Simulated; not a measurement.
# Sc2Ce2Si2, a composed functional: a self-consistent calculation at fixed positions

Program: an electronic-structure code (development build), plane waves with its own PAW datasets. The cell is strained, with displaced atoms. It was generated, and needn't be a real material.

## Input

Lengths are in Å, energies in eV and positions fractional. Keys for the starting density, mixing and convergence are left out.

```yaml
crystal:
  lattice:
    - [-0.004156, 4.20293, 0.030904]
    - [4.176317, -0.004156, -0.040733]
    - [2.160907, 2.042616, -8.191519]
  atoms:
    - { symbol: Sc, position: [0.472545, 0.007603, 0.985203] }
    - { symbol: Sc, position: [0.972706, 0.538742, 0.996549] }
    - { symbol: Ce, position: [0.193142, 0.342186, 0.35403] }
    - { symbol: Ce, position: [0.725179, 0.729937, 0.660954] }
    - { symbol: Si, position: [0.17535, 0.108469, 0.764651] }
    - { symbol: Si, position: [0.940016, 0.870833, 0.222644] }
kpoints:
  mp_grid: { grid: [5, 5, 3], shift: [0.0, 0.0, 0.5] }
magnetization:
  spin_polarized: false
scf:
  occupations: { method: fermi_dirac }
  lower_state_search: "off"
hamiltonian:
  pseudopotentials: { kind: paw }
  xc: { exchange: { slater: 0.21, rpbe: 0.79 }, correlation: lyp }
basis:
  ecutwfc: 420
```

## Result

- Free energy: -18565.4825 eV per cell, -3094.2471 eV per atom (its zero depends on the PAW datasets)
- Energy extrapolated to zero smearing: -18565.2047 eV per cell
- Valence electrons: 54
- k-points at the start of the run: 38
- Spin: not polarised

Electrons near each atom are the smooth valence density's integral over a sphere (radii in Å: Sc 1.40, Ce 1.40, Si 1.40). The spheres may overlap, only waves up to 11 Å⁻¹ are summed, and the values aren't ionic charges.

| Atom | Electrons |
|---|---|
| Sc 1 | 9.78 |
| Sc 2 | 9.72 |
| Ce 3 | 9.44 |
| Ce 4 | 9.39 |
| Si 5 | 3.49 |
| Si 6 | 3.55 |

Long-wave Fourier components of the smooth valence density, as its integral over the cell times exp(-iG·r), in electrons:

| h k l | d, Å | Re | Im |
|---|---|---|---|
| 0 0 1 | 8.185 | 9.19 | 1.75 |
| 0 0 2 | 4.092 | 6.58 | 1.96 |
| 1 0 0 | 4.085 | 4.33 | -0.86 |
| 0 1 1 | 4.065 | -4.21 | 4.68 |
| 1 0 1 | 4.057 | -8.62 | -4.26 |
| 0 1 0 | 4.028 | -1.30 | 2.84 |
| 1 0 -1 | 3.353 | 6.19 | 3.69 |
| 0 1 2 | 3.347 | 8.66 | -1.34 |
| 1 0 2 | 3.307 | 8.05 | 1.00 |
| 0 1 -1 | 3.286 | 8.46 | -1.07 |
| 1 -1 0 | 2.965 | -2.74 | -1.21 |
| 1 1 1 | 2.959 | -3.47 | -1.70 |
| 1 -1 -1 | 2.809 | -17.3 | -6.77 |
| 1 1 2 | 2.786 | -10.4 | -1.83 |

This state isn't known to be the ground state.
